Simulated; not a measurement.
# InNd3Co, HSE06: a self-consistent calculation at fixed positions

Program: an electronic-structure code (development build), plane waves with its own PAW datasets. The cell is a known structure type with other elements put in, at an estimated volume. It was generated, and needn't be a real material.

## Input

Lengths are in Å, energies in eV and positions fractional. Keys for the starting density, mixing and convergence are left out.

```yaml
crystal:
  lattice:
    - [5.056809, 0.0, 0.0]
    - [0.0, 5.056809, 0.0]
    - [0.0, 0.0, 5.056809]
  atoms:
    - { symbol: In, position: [0.0, 0.0, 0.0] }
    - { symbol: Nd, position: [0.5, 0.5, 0.0] }
    - { symbol: Nd, position: [0.0, 0.5, 0.5] }
    - { symbol: Nd, position: [0.5, 0.0, 0.5] }
    - { symbol: Co, position: [0.5, 0.5, 0.5] }
kpoints:
  mp_grid: { grid: [2, 2, 2], shift: [0, 0, 0] }
magnetization:
  spin_polarized: false
scf:
  occupations: { method: gaussian, width: 0.1261 }
hamiltonian:
  pseudopotentials: { kind: paw }
  xc: hse06
basis:
  ecutwfc: 420
```

## Result

The hybrid ran on the mesh above. Its free energy and density were then corrected to a 4×4×4 mesh, by adding the change that a PBE run showed between the two meshes.

- Free energy: -32716.6829 eV per cell, -6543.3366 eV per atom (its zero depends on the PAW datasets)
- Valence electrons: 72
- Spin: not polarised

Electrons near each atom are the smooth valence density's integral over a sphere (radii in Å: In 1.40, Nd 1.40, Co 1.39). The spheres may overlap, only waves up to 11 Å⁻¹ are summed, and the values aren't ionic charges.

| Atom | Electrons |
|---|---|
| In 1 | 11.48 |
| Nd 2 | 11.67 |
| Nd 3 | 11.67 |
| Nd 4 | 11.67 |
| Co 5 | 17.48 |

Long-wave Fourier components of the smooth valence density, as its integral over the cell times exp(-iG·r), in electrons:

| h k l | d, Å | Re | Im |
|---|---|---|---|
| 0 0 1 | 5.057 | -15.0 | 0.00 |
| 0 1 0 | 5.057 | -15.0 | 0.00 |
| 1 0 0 | 5.057 | -15.0 | 0.00 |
| 0 1 1 | 3.576 | 14.7 | 0.00 |
| 0 1 -1 | 3.576 | 14.7 | 0.00 |
| 1 0 1 | 3.576 | 14.7 | 0.00 |
| 1 0 -1 | 3.576 | 14.7 | 0.00 |
| 1 1 0 | 3.576 | 14.7 | 0.00 |
| 1 -1 0 | 3.576 | 14.7 | 0.00 |
| 1 1 1 | 2.920 | 13.7 | 0.00 |
| 1 1 -1 | 2.920 | 13.6 | 0.00 |
| 1 -1 1 | 2.920 | 13.6 | 0.00 |
| 1 -1 -1 | 2.920 | 13.6 | 0.00 |
| 0 0 2 | 2.528 | 33.1 | 0.00 |

A later search on this cell and these settings reached a lower state, so the state above isn't the ground state.
